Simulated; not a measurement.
# CdF2, a composed functional: a self-consistent calculation at fixed positions

Program: an electronic-structure code (development build), plane waves with its own PAW datasets. The cell is disordered. It was generated, and needn't be a real material.

## Input

Lengths are in Å, energies in eV and positions fractional. Keys for the starting density, mixing and convergence are left out.

```yaml
crystal:
  lattice:
    - [3.241692, 0.169531, 0.142664]
    - [0.269683, 3.51601, 0.028064]
    - [-0.16071, 0.732514, 3.846331]
  atoms:
    - { symbol: Cd, position: [0.726636, 0.825615, 0.846977] }
    - { symbol: F, position: [0.166212, 0.342049, 0.574067] }
    - { symbol: F, position: [0.287062, 0.309182, 0.119891] }
kpoints:
  mp_grid: { grid: [6, 5, 5], shift: [0.0, 0.0, 0.0] }
magnetization:
  spin_polarized: false
scf:
  occupations: { method: fermi_dirac }
  lower_state_search: "off"
hamiltonian:
  pseudopotentials: { kind: paw }
  xc: { exchange: rpw86, correlation: lyp }
basis:
  ecutwfc: 420
```

## Result

- Free energy: -9928.9614 eV per cell, -3309.6538 eV per atom (its zero depends on the PAW datasets)
- Energy extrapolated to zero smearing: -9928.9443 eV per cell
- Valence electrons: 34
- k-points at the start of the run: 76
- Spin: not polarised

Electrons near each atom are the smooth valence density's integral over a sphere (radii in Å: Cd 1.40, F 0.96). The spheres may overlap, only waves up to 11 Å⁻¹ are summed, and the values aren't ionic charges.

| Atom | Electrons |
|---|---|
| Cd 1 | 18.37 |
| F 2 | 6.63 |
| F 3 | 6.63 |

Long-wave Fourier components of the smooth valence density, as its integral over the cell times exp(-iG·r), in electrons:

| h k l | d, Å | Re | Im |
|---|---|---|---|
| 0 0 1 | 3.846 | 7.79 | 11.2 |
| 0 1 0 | 3.433 | 1.30 | 2.53 |
| 1 0 0 | 3.222 | -0.51 | 3.43 |
| 0 1 1 | 2.845 | -6.24 | 11.8 |
| 1 1 0 | 2.517 | -20.0 | 6.82 |
| 1 0 -1 | 2.486 | 6.79 | 6.41 |
| 1 0 1 | 2.454 | -14.6 | 7.29 |
| 0 1 -1 | 2.348 | 13.2 | 1.79 |
| 1 1 1 | 2.244 | -5.67 | -4.16 |
| 1 -1 0 | 2.211 | 14.8 | 10.6 |
| 1 -1 -1 | 2.037 | 11.6 | -4.10 |
| 1 1 -1 | 1.991 | -2.88 | 9.98 |
| 0 0 2 | 1.923 | -0.53 | 1.44 |
| 0 1 2 | 1.834 | -15.3 | 1.90 |

This state isn't known to be the ground state.
